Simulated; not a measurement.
# Mg2La2Ba, PBE: a self-consistent calculation at fixed positions

Program: an electronic-structure code (development build), plane waves with its own PAW datasets. The cell is a known structure type with other elements put in, at an estimated volume. It was generated, and needn't be a real material.

## Input

Lengths are in Å, energies in eV and positions fractional. Keys for the starting density, mixing and convergence are left out.

```yaml
crystal:
  lattice:
    - [4.915942, 0.0, 0.0]
    - [-2.457971, 4.257331, 0.0]
    - [0.0, 0.0, 8.18975]
  atoms:
    - { symbol: Mg, position: [0.3333, 0.6667, 0.6286] }
    - { symbol: Mg, position: [0.6667, 0.3333, 0.3714] }
    - { symbol: La, position: [0.3333, 0.6667, 0.2571] }
    - { symbol: La, position: [0.6667, 0.3333, 0.7429] }
    - { symbol: Ba, position: [0.0, 0.0, 0.0] }
kpoints:
  mp_grid: { grid: [4, 4, 3], shift: [0.0, 0.0, 0.0] }
magnetization:
  spin_polarized: false
scf:
  occupations: { method: fermi_dirac }
  lower_state_search: "off"
hamiltonian:
  pseudopotentials: { kind: paw }
  xc: pbe
basis:
  ecutwfc: 420
```

## Result

- Free energy: -22294.1100 eV per cell, -4458.8220 eV per atom (its zero depends on the PAW datasets)
- Energy extrapolated to zero smearing: -22293.9853 eV per cell
- Valence electrons: 52
- k-points at the start of the run: 17
- Spin: not polarised

Electrons near each atom are the smooth valence density's integral over a sphere (radii in Å: Mg 1.40, La 1.40, Ba 1.40). The spheres may overlap, only waves up to 11 Å⁻¹ are summed, and the values aren't ionic charges.

| Atom | Electrons |
|---|---|
| Mg 1 | 9.05 |
| Mg 2 | 9.05 |
| La 3 | 8.33 |
| La 4 | 8.33 |
| Ba 5 | 7.45 |

Long-wave Fourier components of the smooth valence density, as its integral over the cell times exp(-iG·r), in electrons:

| h k l | d, Å | Re | Im |
|---|---|---|---|
| 0 0 1 | 8.190 | -5.47 | 0.00 |
| 0 1 0 | 4.257 | -8.86 | 0.00 |
| 1 0 0 | 4.257 | -8.86 | 0.00 |
| 1 -1 0 | 4.257 | -8.88 | 0.00 |
| 0 0 2 | 4.095 | -7.41 | 0.00 |
| 0 1 1 | 3.777 | 10.1 | 0.00 |
| 0 1 -1 | 3.777 | 10.7 | 0.00 |
| 1 0 1 | 3.777 | 10.7 | 0.00 |
| 1 0 -1 | 3.777 | 10.1 | 0.00 |
| 1 -1 1 | 3.777 | 10.1 | 0.00 |
| 1 -1 -1 | 3.777 | 10.7 | 0.00 |
| 0 1 2 | 2.951 | 18.9 | 0.00 |
| 0 1 -2 | 2.951 | -4.03 | 0.00 |
| 1 0 2 | 2.951 | -4.03 | 0.00 |

This state isn't known to be the ground state.
